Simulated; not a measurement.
# Ag2InLa, r2SCAN: a self-consistent calculation at fixed positions

Program: an electronic-structure code (development build), plane waves with its own PAW datasets. The cell matches entry 1509645 of the Crystallography Open Database, at 0.972 times its volume per atom.

## Input

Lengths are in Å, energies in eV and positions fractional. Keys for the starting density, mixing and convergence are left out.

```yaml
crystal:
  lattice:
    - [0.0, 3.544579, 3.544579]
    - [3.544579, 0.0, 3.544579]
    - [3.544579, 3.544579, 0.0]
  atoms:
    - { symbol: Ag, position: [0.25, 0.25, 0.25] }
    - { symbol: Ag, position: [0.75, 0.75, 0.75] }
    - { symbol: In, position: [0.0, 0.0, 0.0] }
    - { symbol: La, position: [0.5, 0.5, 0.5] }
kpoints:
  mp_grid: { grid: [5, 5, 5], shift: [0.0, 0.0, 0.0] }
magnetization:
  spin_polarized: false
scf:
  occupations: { method: fermi_dirac }
  lower_state_search: "off"
hamiltonian:
  pseudopotentials: { kind: paw }
  xc: r2scan
basis:
  ecutwfc: 500
```

## Result

- Free energy: -27085.9576 eV per cell, -6771.4894 eV per atom (its zero depends on the PAW datasets)
- Energy extrapolated to zero smearing: -27085.9324 eV per cell
- Valence electrons: 62
- k-points at the start of the run: 10
- Spin: not polarised

Electrons near each atom are the smooth valence density's integral over a sphere (radii in Å: Ag 1.40, In 1.40, La 1.40). The spheres may overlap, only waves up to 11 Å⁻¹ are summed, and the values aren't ionic charges.

| Atom | Electrons |
|---|---|
| Ag 1 | 18.15 |
| Ag 2 | 18.15 |
| In 3 | 11.48 |
| La 4 | 8.27 |

Long-wave Fourier components of the smooth valence density, as its integral over the cell times exp(-iG·r), in electrons:

| h k l | d, Å | Re | Im |
|---|---|---|---|
| 0 0 1 | 4.093 | 3.41 | 0.00 |
| 0 1 0 | 4.093 | 3.41 | 0.00 |
| 1 0 0 | 4.093 | 3.41 | 0.00 |
| 1 1 1 | 4.093 | 3.41 | 0.00 |
| 0 1 1 | 3.545 | -14.4 | 0.00 |
| 1 0 1 | 3.545 | -14.4 | 0.00 |
| 1 1 0 | 3.545 | -14.4 | 0.00 |
| 0 1 -1 | 2.506 | 30.7 | 0.00 |
| 1 0 -1 | 2.506 | 30.7 | 0.00 |
| 1 1 2 | 2.506 | 30.7 | 0.00 |
| 1 2 1 | 2.506 | 30.7 | 0.00 |
| 1 -1 0 | 2.506 | 30.7 | 0.00 |
| 2 1 1 | 2.506 | 30.7 | 0.00 |
| 0 1 2 | 2.138 | 3.39 | 0.00 |

This state isn't known to be the ground state.
